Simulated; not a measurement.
# TiFeO2, a composed functional: a self-consistent calculation at fixed positions

Program: an electronic-structure code (development build), plane waves with its own PAW datasets. The cell is a known structure type with other elements put in, at an estimated volume. It was generated, and needn't be a real material.

## Input

Lengths are in Å, energies in eV and positions fractional. Keys for the starting density, mixing and convergence are left out.

```yaml
crystal:
  lattice:
    - [0.69161382, -2.80516888, 0.0]
    - [0.69161382, -1.31732265, -2.47661939]
    - [5.34305708, 2.80516888, 0.0]
  atoms:
    - { symbol: Ti, position: [0.0, 0.0, 0.0] }
    - { symbol: Fe, position: [0.0, 0.5, 0.5] }
    - { symbol: O, position: [0.222, 0.889, 0.333] }
    - { symbol: O, position: [0.778, 0.111, 0.667] }
kpoints:
  mp_grid: { grid: [7, 7, 3], shift: [0.0, 0.0, 0.5] }
magnetization:
  spin_polarized: false
scf:
  occupations: { method: cold, width: 0.1873 }
  lower_state_search: "off"
hamiltonian:
  pseudopotentials: { kind: paw }
  xc:
    exchange: { pbe: { weight: 1.0, kappa: 0.687, mu: 0.1778 } }
    correlation: { pbe: { weight: 1.0, beta: 0.0446 } }
basis:
  ecutwfc: 420
```

## Result

- Free energy: -8089.6578 eV per cell, -2022.4144 eV per atom (its zero depends on the PAW datasets)
- Energy extrapolated to zero smearing: -8089.6657 eV per cell
- Valence electrons: 40
- k-points at the start of the run: 44
- Spin: not polarised

Electrons near each atom are the smooth valence density's integral over a sphere (radii in Å: Ti 1.40, Fe 1.40, O 0.95). The spheres may overlap, only waves up to 11 Å⁻¹ are summed, and the values aren't ionic charges.

| Atom | Electrons |
|---|---|
| Ti 1 | 11.37 |
| Fe 2 | 16.94 |
| O 3 | 5.78 |
| O 4 | 5.78 |

Long-wave Fourier components of the smooth valence density, as its integral over the cell times exp(-iG·r), in electrons:

| h k l | d, Å | Re | Im |
|---|---|---|---|
| 0 0 1 | 5.800 | -9.68 | 0.00 |
| 0 0 2 | 2.900 | 14.0 | 0.00 |
| 0 1 0 | 2.477 | 1.91 | 0.00 |
| 1 1 0 | 2.477 | 1.91 | 0.00 |
| 1 0 -1 | 2.477 | 1.91 | 0.00 |
| 1 1 -1 | 2.405 | 17.1 | 0.00 |
| 0 1 1 | 2.405 | 17.1 | 0.00 |
| 1 0 0 | 2.405 | 17.1 | 0.00 |
| 0 1 -1 | 2.169 | 8.15 | 0.00 |
| 1 1 1 | 2.169 | 8.15 | 0.00 |
| 1 0 -2 | 2.169 | 8.15 | 0.00 |
| 0 1 2 | 2.031 | -9.41 | 0.00 |
| 1 0 1 | 2.031 | -9.42 | 0.00 |
| 1 1 -2 | 2.031 | -9.41 | 0.00 |

This state isn't known to be the ground state.
